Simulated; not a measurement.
# Ga2Ba2Ge2H2Pb2Au4, a composed functional: a self-consistent calculation at fixed positions

Program: an electronic-structure code (development build), plane waves with its own PAW datasets. The cell is a stack of two films. It was generated, and needn't be a real material.

## Input

Lengths are in Å, energies in eV and positions fractional. Keys for the starting density, mixing and convergence are left out.

```yaml
crystal:
  lattice:
    - [5.311615, 0.057516, -0.077299]
    - [-0.052793, -4.846942, 0.083764]
    - [-0.168563, -0.199001, 11.657667]
  atoms:
    - { symbol: Ga, position: [0.477623, 0.837181, 0.14225] }
    - { symbol: Ga, position: [0.469023, 0.345689, 0.402719] }
    - { symbol: Ba, position: [0.905526, 0.339899, 0.230809] }
    - { symbol: Ba, position: [0.925874, 0.836241, 0.502798] }
    - { symbol: Ge, position: [0.381414, 0.324017, 0.038292] }
    - { symbol: Ge, position: [0.37543, 0.802642, 0.320858] }
    - { symbol: H, position: [0.767863, 0.814897, 0.137909] }
    - { symbol: H, position: [0.801018, 0.325346, 0.403309] }
    - { symbol: Pb, position: [0.90751, 0.248892, 0.626169] }
    - { symbol: Pb, position: [0.419954, 0.260287, 0.83828] }
    - { symbol: Au, position: [0.635061, 0.749492, 0.730472] }
    - { symbol: Au, position: [0.156059, 0.745919, 0.743817] }
    - { symbol: Au, position: [0.920083, 0.983793, 0.918689] }
    - { symbol: Au, position: [0.912049, 0.476122, 0.928375] }
kpoints:
  mp_grid: { grid: [4, 4, 2], shift: [0.5, 0.5, 0.5] }
magnetization:
  spin_polarized: false
scf:
  occupations: { method: fermi_dirac }
  lower_state_search: "off"
hamiltonian:
  pseudopotentials: { kind: paw }
  xc:
    exchange: { pbe: { weight: 1.0, kappa: 0.484, mu: 0.1512 } }
    correlation: pbe
basis:
  ecutwfc: 420
```

## Result

- Free energy: -103462.7905 eV per cell, -7390.1993 eV per atom (its zero depends on the PAW datasets)
- Energy extrapolated to zero smearing: -103462.7024 eV per cell
- Valence electrons: 180
- k-points at the start of the run: 16
- Spin: not polarised

Electrons near each atom are the smooth valence density's integral over a sphere (radii in Å: Ga 1.40, Ba 1.40, Ge 1.40, H 0.66, Pb 1.40, Au 1.40). The spheres may overlap, only waves up to 11 Å⁻¹ are summed, and the values aren't ionic charges.

| Atom | Electrons |
|---|---|
| Ga 1 | 12.37 |
| Ga 2 | 11.99 |
| Ba 3 | 7.41 |
| Ba 4 | 7.63 |
| Ge 5 | 12.95 |
| Ge 6 | 13.12 |
| H 7 | 0.67 |
| H 8 | 0.69 |
| Pb 9 | 12.20 |
| Pb 10 | 12.19 |
| Au 11 | 17.94 |
| Au 12 | 17.99 |
| Au 13 | 18.11 |
| Au 14 | 18.11 |

Long-wave Fourier components of the smooth valence density, as its integral over the cell times exp(-iG·r), in electrons:

| h k l | d, Å | Re | Im |
|---|---|---|---|
| 0 0 1 | 11.649 | 23.9 | 31.5 |
| 0 0 2 | 5.824 | -13.8 | 22.0 |
| 1 0 0 | 5.309 | -2.22 | 3.55 |
| 1 0 -1 | 4.884 | 18.8 | -28.2 |
| 0 1 0 | 4.844 | -3.03 | 10.4 |
| 1 0 1 | 4.780 | -7.33 | 28.7 |
| 0 1 1 | 4.527 | -11.0 | -7.57 |
| 0 1 -1 | 4.420 | 7.42 | -7.44 |
| 1 0 -2 | 3.980 | 12.9 | 5.65 |
| 0 0 3 | 3.883 | 13.1 | -7.25 |
| 1 0 2 | 3.869 | 18.9 | 12.7 |
| 0 1 2 | 3.788 | 2.83 | -40.9 |
| 0 1 -2 | 3.664 | -13.6 | -30.2 |
| 1 -1 0 | 3.616 | -0.47 | 2.79 |

This state isn't known to be the ground state.
